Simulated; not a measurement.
# K2F6RhNa, PBE: a self-consistent calculation at fixed positions

Program: an electronic-structure code (development build), plane waves with its own PAW datasets. The cell is a slab in vacuum. It was generated, and needn't be a real material.

## Input

Lengths are in Å, energies in eV and positions fractional. Keys for the starting density, mixing and convergence are left out.

```yaml
crystal:
  lattice:
    - [5.853979, 0.0, 0.0]
    - [2.877869, -4.977237, 0.0]
    - [0.0, 0.0, 20.28560901]
  atoms:
    - { symbol: K, position: [0.28342, 0.329192, 0.40946602] }
    - { symbol: K, position: [0.916844, 0.004897, 0.54112667] }
    - { symbol: F, position: [0.837406, 0.23566, 0.41534893] }
    - { symbol: F, position: [0.460202, 0.456894, 0.53584311] }
    - { symbol: F, position: [0.472465, 0.975254, 0.54668226] }
    - { symbol: F, position: [0.795117, 0.798092, 0.41436887] }
    - { symbol: F, position: [0.271894, 0.794213, 0.41858657] }
    - { symbol: F, position: [0.019532, 0.485853, 0.53928668] }
    - { symbol: Rh, position: [0.280316, 0.355541, 0.59053398] }
    - { symbol: Na, position: [0.608871, 0.650792, 0.47866396] }
kpoints:
  mp_grid: { grid: [4, 4, 1], shift: [0.5, 0.5, 0.0] }
magnetization:
  spin_polarized: false
scf:
  occupations: { method: fermi_dirac }
hamiltonian:
  pseudopotentials: { kind: paw }
  xc: pbe
basis:
  ecutwfc: 420
efield:
  axis: 3
  dipole_correction: true
```

## Result

- Free energy: -15812.4796 eV per cell, -1581.2480 eV per atom (its zero depends on the PAW datasets)
- Energy extrapolated to zero smearing: -15812.3069 eV per cell
- Valence electrons: 86
- k-points at the start of the run: 8
- Spin: not polarised

Electrons near each atom are the smooth valence density's integral over a sphere (radii in Å: K 1.40, F 0.96, Rh 1.40, Na 1.40). The spheres may overlap, only waves up to 11 Å⁻¹ are summed, and the values aren't ionic charges.

| Atom | Electrons |
|---|---|
| K 1 | 7.80 |
| K 2 | 7.83 |
| F 3 | 6.52 |
| F 4 | 6.77 |
| F 5 | 6.67 |
| F 6 | 6.55 |
| F 7 | 6.56 |
| F 8 | 6.87 |
| Rh 9 | 17.08 |
| Na 10 | 8.70 |

Long-wave Fourier components of the smooth valence density, as its integral over the cell times exp(-iG·r), in electrons:

| h k l | d, Å | Re | Im |
|---|---|---|---|
| 0 0 1 | 20.286 | -77.3 | -0.11 |
| 0 0 2 | 10.143 | 54.2 | -0.68 |
| 0 0 3 | 6.762 | -24.3 | 3.01 |
| 0 0 4 | 5.071 | -3.33 | -6.97 |
| 1 0 0 | 5.068 | -6.14 | -10.4 |
| 1 1 0 | 5.024 | -9.42 | 9.99 |
| 0 1 0 | 4.977 | -11.4 | -6.00 |
| 1 0 1 | 4.917 | 13.4 | 5.57 |
| 1 0 -1 | 4.917 | -1.39 | 10.2 |
| 1 1 1 | 4.877 | 1.56 | -13.4 |
| 1 1 -1 | 4.877 | 14.0 | -1.90 |
| 0 1 1 | 4.834 | 16.8 | 0.29 |
| 0 1 -1 | 4.834 | 3.43 | 7.94 |
| 1 0 2 | 4.533 | -18.0 | 2.19 |

This state isn't known to be the ground state.
